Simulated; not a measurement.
# MgSnNi2, PBE with spin-orbit coupling: a self-consistent calculation at fixed positions

Program: an electronic-structure code (development build), plane waves with its own PAW datasets. The cell is strained, with displaced atoms. It was generated, and needn't be a real material.

## Input

Lengths are in Å, energies in eV and positions fractional. Keys for the starting density, mixing and convergence are left out.

```yaml
crystal:
  lattice:
    - [-0.000491, 3.060699, 3.054969]
    - [3.046575, 0.002469, 3.052009]
    - [3.061967, 3.073131, -0.012924]
  atoms:
    - { symbol: Mg, position: [0.491398, 0.593855, 0.45431] }
    - { symbol: Sn, position: [0.946964, 0.967071, 0.054743] }
    - { symbol: Ni, position: [0.288966, 0.293131, 0.204008] }
    - { symbol: Ni, position: [0.725371, 0.765391, 0.761681] }
kpoints:
  mp_grid: { grid: [5, 5, 5], shift: [0.5, 0.5, 0.5] }
magnetization:
  noncollinear: true
  spin_orbit: true
scf:
  occupations: { method: fermi_dirac }
hamiltonian:
  pseudopotentials: { kind: paw_fr }
  xc: pbe
basis:
  ecutwfc: 420
```

## Result

- Free energy: -19630.2344 eV per cell, -4907.5586 eV per atom (its zero depends on the PAW datasets)
- Energy extrapolated to zero smearing: -19630.1951 eV per cell
- Valence electrons: 60
- k-points at the start of the run: 63
- Spin: spinor wavefunctions, with every site's spin moment under 0.01 μB

Electrons near each atom are the smooth valence density's integral over a sphere (radii in Å: Mg 1.40, Sn 1.40, Ni 1.38). The spheres may overlap, only waves up to 11 Å⁻¹ are summed, and the values aren't ionic charges.

| Atom | Electrons |
|---|---|
| Mg 1 | 9.42 |
| Sn 2 | 12.65 |
| Ni 3 | 17.83 |
| Ni 4 | 17.73 |

Long-wave Fourier components of the smooth valence density, as its integral over the cell times exp(-iG·r), in electrons:

| h k l | d, Å | Re | Im |
|---|---|---|---|
| 0 0 1 | 3.549 | 6.70 | -4.75 |
| 1 0 0 | 3.530 | -4.72 | 2.88 |
| 1 1 1 | 3.529 | 4.78 | 3.32 |
| 0 1 0 | 3.525 | 0.21 | 6.63 |
| 1 0 1 | 3.066 | -12.5 | 0.61 |
| 1 1 0 | 3.060 | -12.5 | 6.64 |
| 0 1 1 | 3.054 | -12.3 | -1.21 |
| 0 1 -1 | 2.169 | 29.4 | -7.79 |
| 1 1 2 | 2.169 | 34.0 | -0.92 |
| 1 0 -1 | 2.167 | 30.8 | -0.95 |
| 2 1 1 | 2.162 | 31.8 | -1.80 |
| 1 -1 0 | 2.159 | 32.4 | 7.38 |
| 1 2 1 | 2.156 | 30.1 | -8.76 |
| 1 0 2 | 1.853 | -3.15 | -5.36 |

This state isn't known to be the ground state.
